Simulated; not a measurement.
# Sn4Rh2, r2SCAN with spin-orbit coupling: a self-consistent calculation at fixed positions

Program: an electronic-structure code (development build), plane waves with its own PAW datasets. The cell is a known structure type with other elements put in, then strained and with its atoms displaced. It was generated, and needn't be a real material.

## Input

Lengths are in Å, energies in eV and positions fractional. Keys for the starting density, mixing and convergence are left out.

```yaml
crystal:
  lattice:
    - [-3.092806, 2.992055, 2.628507]
    - [3.297188, -2.933378, 2.792025]
    - [3.084514, 2.925086, -2.562657]
  atoms:
    - { symbol: Sn, position: [0.692538, 0.201344, 0.877731] }
    - { symbol: Sn, position: [0.187145, 0.321789, 0.541657] }
    - { symbol: Sn, position: [0.314368, 0.836908, 0.206503] }
    - { symbol: Sn, position: [0.838359, 0.635136, 0.523469] }
    - { symbol: Rh, position: [0.225312, 0.190183, 0.946897], spin: 1, spin_axis: [0.62142, 0.5893, -0.51629] }
    - { symbol: Rh, position: [0.756694, 0.721346, 0.067502], spin: 1, spin_axis: [0.62142, 0.5893, -0.51629] }
kpoints:
  mp_grid: { grid: [5, 4, 4], shift: [0.0, 0.0, 0.5] }
magnetization:
  noncollinear: true
  spin_orbit: true
scf:
  occupations: { method: fermi_dirac }
hamiltonian:
  pseudopotentials: { kind: paw_fr }
  xc: r2scan
basis:
  ecutwfc: 500
```

## Result

- Free energy: -36928.9888 eV per cell, -6154.8315 eV per atom (its zero depends on the PAW datasets)
- Energy extrapolated to zero smearing: -36928.9610 eV per cell
- Valence electrons: 90
- k-points at the start of the run: 80
- Spin: spinor wavefunctions, with every site's spin moment under 0.01 μB

Electrons near each atom are the smooth valence density's integral over a sphere (radii in Å: Sn 1.40, Rh 1.40). The spheres may overlap, only waves up to 11 Å⁻¹ are summed, and the values aren't ionic charges.

| Atom | Electrons |
|---|---|
| Sn 1 | 12.63 |
| Sn 2 | 12.72 |
| Sn 3 | 12.57 |
| Sn 4 | 12.65 |
| Rh 5 | 17.01 |
| Rh 6 | 16.91 |

Long-wave Fourier components of the smooth valence density, as the integral over the cell of the density times exp(-iG·r), in electrons:

| h k l | d, Å | Re | Im |
|---|---|---|---|
| 1 -1 0 | 4.343 | 15.6 | -10.2 |
| 0 0 1 | 4.326 | 14.9 | 0.33 |
| 0 1 0 | 4.281 | -0.32 | -1.87 |
| 1 0 0 | 4.037 | 4.26 | -0.43 |
| 1 0 -1 | 3.981 | -5.53 | 0.90 |
| 0 1 -1 | 3.949 | -8.65 | -0.62 |
| 1 -1 -1 | 3.184 | 5.66 | -6.55 |
| 1 -1 1 | 2.958 | 2.52 | -0.28 |
| 1 1 -1 | 2.704 | 10.7 | -1.62 |
| 0 1 1 | 2.566 | 29.7 | -3.81 |
| 1 -2 0 | 2.550 | -17.7 | 2.56 |
| 1 0 1 | 2.451 | -9.71 | 5.35 |
| 2 -1 -1 | 2.439 | -26.1 | -1.03 |
| 1 -2 1 | 2.417 | 14.0 | -4.70 |

This state isn't known to be the ground state.
